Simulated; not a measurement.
# Pt2Lu2, PBE: a self-consistent calculation at fixed positions

Program: an electronic-structure code (development build), plane waves with its own PAW datasets. The cell is a crystal's, with a point defect. It was generated, and needn't be a real material.

## Input

Lengths are in Å, energies in eV and positions fractional. Keys for the starting density, mixing and convergence are left out.

```yaml
crystal:
  lattice:
    - [3.563338, -0.025402, -3.343306]
    - [-0.025707, 3.459036, -0.000305]
    - [3.576027, -0.026012, 3.355996]
  atoms:
    - { symbol: Pt, position: [0.997401, 0.989176, 0.994795] }
    - { symbol: Lu, position: [0.502421, 0.008297, 0.49645] }
    - { symbol: Pt, position: [0.996381, 0.499228, 0.47965] }
    - { symbol: Lu, position: [0.497139, 0.494226, 0.008637] }
kpoints:
  mp_grid: { grid: [4, 5, 4], shift: [0.5, 0.0, 0.0] }
magnetization:
  spin_polarized: false
scf:
  occupations: { method: cold, width: 0.0476 }
  lower_state_search: "off"
hamiltonian:
  pseudopotentials: { kind: paw }
  xc: pbe
basis:
  ecutwfc: 420
```

## Result

- Free energy: -54512.9141 eV per cell, -13628.2285 eV per atom (its zero depends on the PAW datasets)
- Energy extrapolated to zero smearing: -54512.9138 eV per cell
- Valence electrons: 86
- k-points at the start of the run: 40
- Spin: not polarised

Electrons near each atom are the smooth valence density's integral over a sphere (radii in Å: Pt 1.40, Lu 1.40). The spheres may overlap, only waves up to 11 Å⁻¹ are summed, and the values aren't ionic charges.

| Atom | Electrons |
|---|---|
| Pt 1 | 16.81 |
| Lu 2 | 23.03 |
| Pt 3 | 16.82 |
| Lu 4 | 23.03 |

Long-wave Fourier components of the smooth valence density, as its integral over the cell times exp(-iG·r), in electrons:

| h k l | d, Å | Re | Im |
|---|---|---|---|
| 0 0 1 | 4.894 | 0.09 | -3.03 |
| 1 0 0 | 4.876 | -12.9 | 0.52 |
| 1 0 1 | 3.569 | 0.14 | -0.44 |
| 0 1 0 | 3.459 | -0.04 | -0.86 |
| 1 0 -1 | 3.350 | 0.10 | -0.96 |
| 0 1 -1 | 2.838 | -12.5 | -1.17 |
| 1 -1 0 | 2.834 | 0.00 | -1.62 |
| 0 1 1 | 2.811 | -12.7 | 3.17 |
| 1 1 0 | 2.808 | -0.02 | 2.58 |
| 1 -1 1 | 2.502 | 48.0 | 0.91 |
| 1 1 1 | 2.466 | 47.3 | 1.68 |
| 0 0 2 | 2.447 | 46.9 | 1.82 |
| 2 0 0 | 2.438 | 47.0 | 0.75 |
| 1 1 -1 | 2.406 | 46.2 | -0.12 |

This state isn't known to be the ground state.
